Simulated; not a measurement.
# Pb2F2Br2, PBE: a self-consistent calculation at fixed positions

Program: an electronic-structure code (development build), plane waves with its own PAW datasets. The cell is strained, with displaced atoms. It was generated, and needn't be a real material.

## Input

Lengths are in Å, energies in eV and positions fractional. Keys for the starting density, mixing and convergence are left out.

```yaml
crystal:
  lattice:
    - [4.234125, -0.067172, 0.061651]
    - [-0.067172, 4.093733, -0.033157]
    - [0.111946, -0.060207, 7.509234]
  atoms:
    - { symbol: Pb, position: [0.014984, 0.479708, 0.169392] }
    - { symbol: Pb, position: [0.555204, 0.026037, 0.71676] }
    - { symbol: F, position: [0.005897, 0.033655, 0.973303] }
    - { symbol: F, position: [0.440937, 0.499465, 0.020384] }
    - { symbol: Br, position: [0.923273, 0.506596, 0.677397] }
    - { symbol: Br, position: [0.456699, 0.023603, 0.330322] }
kpoints:
  mp_grid: { grid: [4, 5, 3], shift: [0.5, 0.0, 0.0] }
magnetization:
  spin_polarized: false
scf:
  occupations: { method: fermi_dirac }
  lower_state_search: "off"
hamiltonian:
  pseudopotentials: { kind: paw }
  xc: pbe
basis:
  ecutwfc: 420
```

## Result

- Free energy: -30998.4927 eV per cell, -5166.4155 eV per atom (its zero depends on the PAW datasets)
- Energy extrapolated to zero smearing: -30998.4927 eV per cell
- Valence electrons: 56
- k-points at the start of the run: 30
- Spin: not polarised

Electrons near each atom are the smooth valence density's integral over a sphere (radii in Å: Pb 1.40, F 0.96, Br 1.40). The spheres may overlap, only waves up to 11 Å⁻¹ are summed, and the values aren't ionic charges.

| Atom | Electrons |
|---|---|
| Pb 1 | 11.91 |
| Pb 2 | 11.96 |
| F 3 | 6.67 |
| F 4 | 6.71 |
| Br 5 | 6.25 |
| Br 6 | 6.12 |

Long-wave Fourier components of the smooth valence density, as its integral over the cell times exp(-iG·r), in electrons:

| h k l | d, Å | Re | Im |
|---|---|---|---|
| 0 0 1 | 7.506 | 11.3 | 1.59 |
| 1 0 0 | 4.231 | 0.52 | 0.77 |
| 0 1 0 | 4.092 | -0.20 | -4.53 |
| 0 0 2 | 3.753 | -5.99 | -10.5 |
| 1 0 1 | 3.733 | 0.28 | -11.6 |
| 1 0 -1 | 3.641 | 12.9 | 4.13 |
| 0 1 -1 | 3.616 | -6.29 | -12.4 |
| 0 1 1 | 3.570 | -6.21 | 9.79 |
| 1 -1 0 | 2.989 | -9.12 | 3.19 |
| 1 1 0 | 2.896 | -8.30 | 2.30 |
| 1 0 2 | 2.849 | 4.03 | -8.45 |
| 1 -1 1 | 2.808 | 10.7 | 3.90 |
| 0 1 -2 | 2.787 | -2.08 | -9.56 |
| 1 0 -2 | 2.768 | 0.82 | -0.38 |

This state isn't known to be the ground state.
